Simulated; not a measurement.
# N2Se6H6Ga2, a composed functional: a self-consistent calculation at fixed positions

Program: an electronic-structure code (development build), plane waves with its own PAW datasets. The cell is a slab in vacuum. It was generated, and needn't be a real material.

## Input

Lengths are in Å, energies in eV and positions fractional. Keys for the starting density, mixing and convergence are left out.

```yaml
crystal:
  lattice:
    - [6.396403, 0.0, 0.0]
    - [-3.273293, -5.693502, 0.0]
    - [0.0, 0.0, 22.24504788]
  atoms:
    - { symbol: "N", position: [0.838658, 0.183808, 0.53747473] }
    - { symbol: "N", position: [0.346253, 0.187347, 0.38210752] }
    - { symbol: Se, position: [0.446391, 0.423384, 0.52214506] }
    - { symbol: Se, position: [0.958514, 0.418134, 0.39504836] }
    - { symbol: Se, position: [0.409672, 0.816885, 0.45924991] }
    - { symbol: Se, position: [0.906297, 0.827741, 0.46039643] }
    - { symbol: H, position: [0.730675, 0.284728, 0.52056427] }
    - { symbol: H, position: [0.545734, 0.275044, 0.39978352] }
    - { symbol: H, position: [0.223388, 0.263379, 0.39938022] }
    - { symbol: H, position: [0.055078, 0.294427, 0.52107056] }
    - { symbol: Ga, position: [0.654257, 0.834038, 0.52946997] }
    - { symbol: Ga, position: [0.145834, 0.804418, 0.38643938] }
    - { symbol: H, position: [0.859123, 0.24226, 0.58028992] }
    - { symbol: H, position: [0.355413, 0.242326, 0.61789248] }
    - { symbol: Se, position: [0.388746, 0.794174, 0.60274358] }
    - { symbol: Se, position: [0.895233, 0.803198, 0.60202556] }
kpoints:
  mp_grid: { grid: [3, 3, 1], shift: [0.0, 0.5, 0.0] }
magnetization:
  spin_polarized: false
scf:
  occupations: { method: fermi_dirac }
  lower_state_search: "off"
hamiltonian:
  pseudopotentials: { kind: paw }
  xc:
    exchange: { pbe: { weight: 1.0, kappa: 0.515, mu: 0.1173 } }
    correlation: { pbe: { weight: 1.0, beta: 0.0315 } }
efield:
  axis: 3
  dipole_correction: true
basis:
  ecutwfc: 420
```

## Result

- Free energy: -40878.4099 eV per cell, -2554.9006 eV per atom (its zero depends on the PAW datasets)
- Energy extrapolated to zero smearing: -40878.2064 eV per cell
- Valence electrons: 138
- k-points at the start of the run: 5
- Spin: not polarised

Electrons near each atom are the smooth valence density's integral over a sphere (radii in Å: N 1.02, Se 1.40, H 0.66, Ga 1.40). The spheres may overlap, only waves up to 11 Å⁻¹ are summed, and the values aren't ionic charges.

| Atom | Electrons |
|---|---|
| N 1 | 5.16 |
| N 2 | 4.79 |
| Se 3 | 14.81 |
| Se 4 | 14.96 |
| Se 5 | 15.13 |
| Se 6 | 15.07 |
| H 7 | 0.65 |
| H 8 | 0.70 |
| H 9 | 0.69 |
| H 10 | 0.63 |
| Ga 11 | 13.21 |
| Ga 12 | 12.39 |
| H 13 | 0.96 |
| H 14 | 0.41 |
| Se 15 | 14.81 |
| Se 16 | 14.78 |

Long-wave Fourier components of the smooth valence density, as its integral over the cell times exp(-iG·r), in electrons:

| h k l | d, Å | Re | Im |
|---|---|---|---|
| 0 0 1 | 22.245 | -120 | -4.41 |
| 0 0 2 | 11.123 | 75.6 | 6.07 |
| 0 0 3 | 7.415 | -23.8 | -4.10 |
| 0 1 0 | 5.694 | 8.60 | 46.2 |
| 1 -1 0 | 5.608 | -0.29 | 3.40 |
| 0 0 4 | 5.561 | -14.5 | 0.01 |
| 1 0 0 | 5.545 | 0.79 | -0.82 |
| 0 1 1 | 5.516 | -17.4 | -34.6 |
| 0 1 -1 | 5.516 | 2.03 | -46.2 |
| 1 -1 1 | 5.438 | -12.2 | 6.73 |
| 1 -1 -1 | 5.438 | 6.15 | -18.2 |
| 1 0 1 | 5.381 | -5.34 | -14.5 |
| 1 0 -1 | 5.381 | 10.7 | 11.1 |
| 0 1 2 | 5.068 | 18.4 | 17.3 |

This state isn't known to be the ground state.
